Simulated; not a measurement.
# LaGa2, PBE: a self-consistent calculation at fixed positions

Program: an electronic-structure code (development build), plane waves with its own PAW datasets. The cell is strained, with displaced atoms. It was generated, and needn't be a real material.

## Input

Lengths are in Å, energies in eV and positions fractional. Keys for the starting density, mixing and convergence are left out.

```yaml
crystal:
  lattice:
    - [4.349597, 0.064152, -0.000195]
    - [-2.119241, 3.780255, 0.007977]
    - [-0.000201, 0.009343, 4.631939]
  atoms:
    - { symbol: La, position: [0.001898, 0.023146, 0.007572] }
    - { symbol: Ga, position: [0.673993, 0.356102, 0.468037] }
    - { symbol: Ga, position: [0.32165, 0.658365, 0.494029] }
kpoints:
  mp_grid: { grid: [5, 5, 4], shift: [0.0, 0.0, 0.5] }
magnetization:
  spin_polarized: false
scf:
  occupations: { method: gaussian, width: 0.0802 }
  lower_state_search: "off"
hamiltonian:
  pseudopotentials: { kind: paw }
  xc: pbe
basis:
  ecutwfc: 420
```

## Result

- Free energy: -13818.1071 eV per cell, -4606.0357 eV per atom (its zero depends on the PAW datasets)
- Energy extrapolated to zero smearing: -13818.1052 eV per cell
- Valence electrons: 37
- k-points at the start of the run: 50
- Spin: not polarised

Electrons near each atom are the smooth valence density's integral over a sphere (radii in Å: La 1.40, Ga 1.40). The spheres may overlap, only waves up to 11 Å⁻¹ are summed, and the values aren't ionic charges.

| Atom | Electrons |
|---|---|
| La 1 | 8.11 |
| Ga 2 | 12.11 |
| Ga 3 | 12.11 |

Long-wave Fourier components of the smooth valence density, as its integral over the cell times exp(-iG·r), in electrons:

| h k l | d, Å | Re | Im |
|---|---|---|---|
| 0 0 1 | 4.632 | -14.8 | -2.94 |
| 1 0 0 | 3.825 | -3.61 | -0.19 |
| 0 1 0 | 3.811 | -6.43 | -0.27 |
| 1 -1 0 | 3.730 | -4.10 | 0.16 |
| 1 0 1 | 2.952 | 13.1 | 1.01 |
| 0 1 1 | 2.949 | 13.0 | -0.05 |
| 1 0 -1 | 2.947 | 10.5 | -0.57 |
| 0 1 -1 | 2.937 | 15.2 | -2.27 |
| 1 -1 -1 | 2.908 | 13.2 | 0.09 |
| 1 -1 1 | 2.902 | 10.6 | 1.56 |
| 0 0 2 | 2.316 | 17.0 | 3.36 |
| 1 1 0 | 2.222 | 16.7 | -0.79 |
| 2 -1 0 | 2.174 | 16.5 | 1.30 |
| 1 -2 0 | 2.166 | 16.2 | 2.03 |

This state isn't known to be the ground state.
